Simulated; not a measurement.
# Ag2Cd4Ga2S8, PBE: a self-consistent calculation at fixed positions

Program: an electronic-structure code (development build), plane waves with its own PAW datasets. The cell is a crystal's, with a point defect. It was generated, and needn't be a real material.

## Input

Lengths are in Å, energies in eV and positions fractional. Keys for the starting density, mixing and convergence are left out.

```yaml
crystal:
  lattice:
    - [8.127999, 0.043357, -0.084353]
    - [0.036964, 7.182242, 0.001386]
    - [-0.068413, 0.001318, 6.339368]
  atoms:
    - { symbol: Ag, position: [0.993256, 0.365011, 0.491786] }
    - { symbol: Ag, position: [0.484687, 0.628709, 0.054] }
    - { symbol: Cd, position: [0.250911, 0.859232, 0.506517] }
    - { symbol: Cd, position: [0.239068, 0.154736, 0.978581] }
    - { symbol: Cd, position: [0.728713, 0.799902, 0.517077] }
    - { symbol: Cd, position: [0.750573, 0.180771, 0.025941] }
    - { symbol: Ga, position: [0.492789, 0.34318, 0.518352] }
    - { symbol: S, position: [0.998729, 0.683805, 0.976824] }
    - { symbol: S, position: [0.273786, 0.1689, 0.381474] }
    - { symbol: S, position: [0.196757, 0.823948, 0.892639] }
    - { symbol: Ga, position: [0.729943, 0.159623, 0.420405] }
    - { symbol: S, position: [0.776613, 0.85712, 0.918722] }
    - { symbol: S, position: [0.995661, 0.690354, 0.350291] }
    - { symbol: S, position: [0.481595, 0.33603, 0.86818] }
    - { symbol: S, position: [0.498767, 0.637172, 0.395927] }
    - { symbol: S, position: [0.995337, 0.353132, 0.909085] }
kpoints:
  mp_grid: { grid: [3, 3, 3], shift: [0.5, 0.0, 0.0] }
magnetization:
  spin_polarized: false
scf:
  occupations: { method: fermi_dirac }
  lower_state_search: "off"
hamiltonian:
  pseudopotentials: { kind: paw }
  xc: pbe
basis:
  ecutwfc: 420
```

## Result

- Free energy: -62981.3514 eV per cell, -3936.3345 eV per atom (its zero depends on the PAW datasets)
- Energy extrapolated to zero smearing: -62981.2417 eV per cell
- Valence electrons: 192
- k-points at the start of the run: 14
- Spin: not polarised

Electrons near each atom are the smooth valence density's integral over a sphere (radii in Å: Ag 1.40, Cd 1.40, Ga 1.40, S 1.32). The spheres may overlap, only waves up to 11 Å⁻¹ are summed, and the values aren't ionic charges.

| Atom | Electrons |
|---|---|
| Ag 1 | 17.97 |
| Ag 2 | 18.21 |
| Cd 3 | 18.80 |
| Cd 4 | 18.84 |
| Cd 5 | 18.87 |
| Cd 6 | 18.86 |
| Ga 7 | 12.38 |
| S 8 | 5.52 |
| S 9 | 5.39 |
| S 10 | 5.59 |
| Ga 11 | 12.03 |
| S 12 | 5.35 |
| S 13 | 5.32 |
| S 14 | 5.48 |
| S 15 | 5.67 |
| S 16 | 5.34 |

Long-wave Fourier components of the smooth valence density, as the integral over the cell of the density times exp(-iG·r), in electrons:

| h k l | d, Å | Re | Im |
|---|---|---|---|
| 1 0 0 | 8.126 | -7.68 | 5.19 |
| 0 1 0 | 7.182 | 6.53 | -11.8 |
| 0 0 1 | 6.338 | -13.2 | -6.65 |
| 1 1 0 | 5.410 | 10.8 | -11.5 |
| 1 -1 0 | 5.354 | 0.71 | 6.98 |
| 1 0 -1 | 5.050 | -14.0 | -12.1 |
| 1 0 1 | 4.947 | -0.63 | -3.15 |
| 0 1 1 | 4.754 | 1.25 | -12.9 |
| 0 1 -1 | 4.751 | 1.88 | -17.9 |
| 1 1 -1 | 4.143 | 14.6 | 6.91 |
| 1 -1 -1 | 4.119 | 5.76 | -0.76 |
| 1 1 1 | 4.087 | 11.4 | -10.6 |
| 2 0 0 | 4.063 | -23.9 | -2.14 |
| 1 -1 1 | 4.061 | 23.0 | 10.4 |

This state isn't known to be the ground state.
